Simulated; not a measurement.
# Lu3SiGa2Fe3, PBE with spin-orbit coupling: a self-consistent calculation at fixed positions

Program: an electronic-structure code (development build), plane waves with its own PAW datasets. The cell is a known structure type with other elements put in, at an estimated volume. It was generated, and needn't be a real material.

## Input

Lengths are in Å, energies in eV and positions fractional. Keys for the starting density, mixing and convergence are left out.

```yaml
crystal:
  lattice:
    - [3.358071, 5.816348, 0.0]
    - [-3.358071, 5.816348, 0.0]
    - [0.0, 0.0, 4.098634]
  atoms:
    - { symbol: Lu, position: [0.566, 0.434, 0.5] }
    - { symbol: Lu, position: [0.434, 0.0, 0.5] }
    - { symbol: Lu, position: [0.0, 0.566, 0.5] }
    - { symbol: Si, position: [0.0, 0.0, 0.5] }
    - { symbol: Ga, position: [0.3333, 0.3334, 0.0] }
    - { symbol: Ga, position: [0.6667, 0.6666, 0.0] }
    - { symbol: Fe, position: [0.249, 0.751, 0.0] }
    - { symbol: Fe, position: [0.751, 0.0, 0.0] }
    - { symbol: Fe, position: [0.0, 0.249, 0.0] }
kpoints:
  mp_grid: { grid: [3, 3, 5], shift: [0.0, 0.0, 0.5] }
magnetization:
  noncollinear: true
  spin_orbit: true
scf:
  occupations: { method: fermi_dirac }
hamiltonian:
  pseudopotentials: { kind: paw_fr }
  xc: pbe
basis:
  ecutwfc: 420
```

## Result

- Free energy: -65894.5653 eV per cell, -7321.6184 eV per atom (its zero depends on the PAW datasets)
- Energy extrapolated to zero smearing: -65894.3255 eV per cell
- Valence electrons: 153
- k-points at the start of the run: 12
- Spin: spinor wavefunctions, with every site's spin moment under 0.01 μB

Electrons near each atom are the smooth valence density's integral over a sphere (radii in Å: Lu 1.40, Si 1.40, Ga 1.40, Fe 1.40). The spheres may overlap, only waves up to 11 Å⁻¹ are summed, and the values aren't ionic charges.

| Atom | Electrons |
|---|---|
| Lu 1 | 22.94 |
| Lu 2 | 22.94 |
| Lu 3 | 22.94 |
| Si 4 | 3.31 |
| Ga 5 | 12.41 |
| Ga 6 | 12.41 |
| Fe 7 | 15.56 |
| Fe 8 | 15.56 |
| Fe 9 | 15.56 |

Long-wave Fourier components of the smooth valence density, as its integral over the cell times exp(-iG·r), in electrons:

| h k l | d, Å | Re | Im |
|---|---|---|---|
| 0 1 0 | 5.816 | -12.5 | 0.00 |
| 1 1 0 | 5.816 | -12.5 | 0.00 |
| 1 0 0 | 5.816 | -12.5 | 0.00 |
| 0 0 1 | 4.099 | -1.08 | 0.00 |
| 1 2 0 | 3.358 | -12.4 | -3.97 |
| 1 -1 0 | 3.358 | -12.4 | -3.97 |
| 2 1 0 | 3.358 | -12.4 | 3.97 |
| 0 1 1 | 3.350 | 16.3 | 0.00 |
| 0 1 -1 | 3.350 | 16.3 | 0.00 |
| 1 1 1 | 3.350 | 16.3 | 0.00 |
| 1 1 -1 | 3.350 | 16.3 | 0.00 |
| 1 0 1 | 3.350 | 16.3 | 0.00 |
| 1 0 -1 | 3.350 | 16.3 | 0.00 |
| 0 2 0 | 2.908 | 20.4 | 0.00 |

A later search on this cell and these settings reached a state 98 meV per atom lower, so the state above isn't the ground state.
